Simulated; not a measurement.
# O8BaSrMn4, PBE +U: a self-consistent calculation at fixed positions

Program: an electronic-structure code (development build), plane waves with its own PAW datasets. The cell is a known structure type with other elements put in, at an estimated volume. It was generated, and needn't be a real material.

## Input

Lengths are in Å, energies in eV and positions fractional. Keys for the starting density, mixing and convergence are left out.

```yaml
crystal:
  lattice:
    - [5.4830543, 0.0, 0.0]
    - [-2.74152715, 4.74846486, 0.0]
    - [0.0, 0.0, 8.1729652]
  atoms:
    - { symbol: O, position: [0.3333, 0.6667, 0.0] }
    - { symbol: O, position: [0.6667, 0.3333, 0.0] }
    - { symbol: Ba, position: [0.0, 0.0, 0.0] }
    - { symbol: O, position: [0.346, 0.0, 0.297] }
    - { symbol: O, position: [0.0, 0.346, 0.297] }
    - { symbol: O, position: [0.654, 0.654, 0.297] }
    - { symbol: O, position: [0.0, 0.654, 0.703] }
    - { symbol: O, position: [0.654, 0.0, 0.703] }
    - { symbol: O, position: [0.346, 0.346, 0.703] }
    - { symbol: Sr, position: [0.0, 0.0, 0.5] }
    - { symbol: Mn, position: [0.3333, 0.6667, 0.224] }
    - { symbol: Mn, position: [0.3333, 0.6667, 0.776] }
    - { symbol: Mn, position: [0.6667, 0.3333, 0.776] }
    - { symbol: Mn, position: [0.6667, 0.3333, 0.224] }
kpoints:
  mp_grid: { grid: [4, 4, 3], shift: [0.0, 0.0, 0.0] }
magnetization:
  spin_polarized: true
scf:
  occupations: { method: cold, width: 0.0166 }
hamiltonian:
  pseudopotentials: { kind: paw }
  xc: pbe
  hubbard:
    projectors: all-electron-ortho-atomic
    sites: [{ species: Mn, l: d, u_eff: 4.19 }]
basis:
  ecutwfc: 420
```

## Result

- Free energy: -29627.0618 eV per cell, -2116.2187 eV per atom (its zero depends on the PAW datasets)
- Energy extrapolated to zero smearing: -29627.0618 eV per cell
- Valence electrons: 128
- k-points at the start of the run: 17
- Spin: collinear
- Total spin moment of the cell: about 16.0 μB

Electrons near each atom are the smooth valence density's integral over a sphere (radii in Å: O 0.95, Ba 1.40, Sr 1.40, Mn 1.40). The spheres may overlap, only waves up to 11 Å⁻¹ are summed, and the values aren't ionic charges. The spin moments are the program's own, from other spheres that don't overlap.

| Atom | Electrons | Spin moment, μB |
|---|---|---|
| O 1 | 5.72 | -0.08 |
| O 2 | 5.72 | -0.08 |
| Ba 3 | 7.31 | 0.01 |
| O 4 | 5.69 | -0.08 |
| O 5 | 5.69 | -0.08 |
| O 6 | 5.70 | -0.08 |
| O 7 | 5.69 | -0.08 |
| O 8 | 5.69 | -0.08 |
| O 9 | 5.70 | -0.08 |
| Sr 10 | 8.08 | 0.01 |
| Mn 11 | 15.29 | 3.34 |
| Mn 12 | 15.29 | 3.34 |
| Mn 13 | 15.29 | 3.34 |
| Mn 14 | 15.29 | 3.34 |

Long-wave Fourier components of the smooth valence density, as its integral over the cell times exp(-iG·r), in electrons:

| h k l | d, Å | Re | Im |
|---|---|---|---|
| 0 0 1 | 8.173 | 10.2 | 0.00 |
| 0 1 0 | 4.748 | -18.8 | 0.00 |
| 1 0 0 | 4.748 | -18.8 | 0.00 |
| 1 -1 0 | 4.748 | -18.8 | 0.00 |
| 0 1 1 | 4.106 | -9.70 | 0.00 |
| 0 1 -1 | 4.106 | -9.70 | 0.00 |
| 1 0 1 | 4.106 | -9.70 | 0.00 |
| 1 0 -1 | 4.106 | -9.70 | 0.00 |
| 1 -1 1 | 4.106 | -9.71 | 0.00 |
| 1 -1 -1 | 4.106 | -9.71 | 0.00 |
| 0 0 2 | 4.087 | -49.0 | 0.00 |
| 0 1 2 | 3.097 | 24.6 | 0.00 |
| 0 1 -2 | 3.097 | 24.6 | 0.00 |
| 1 0 2 | 3.097 | 24.6 | 0.00 |

This state isn't known to be the ground state.
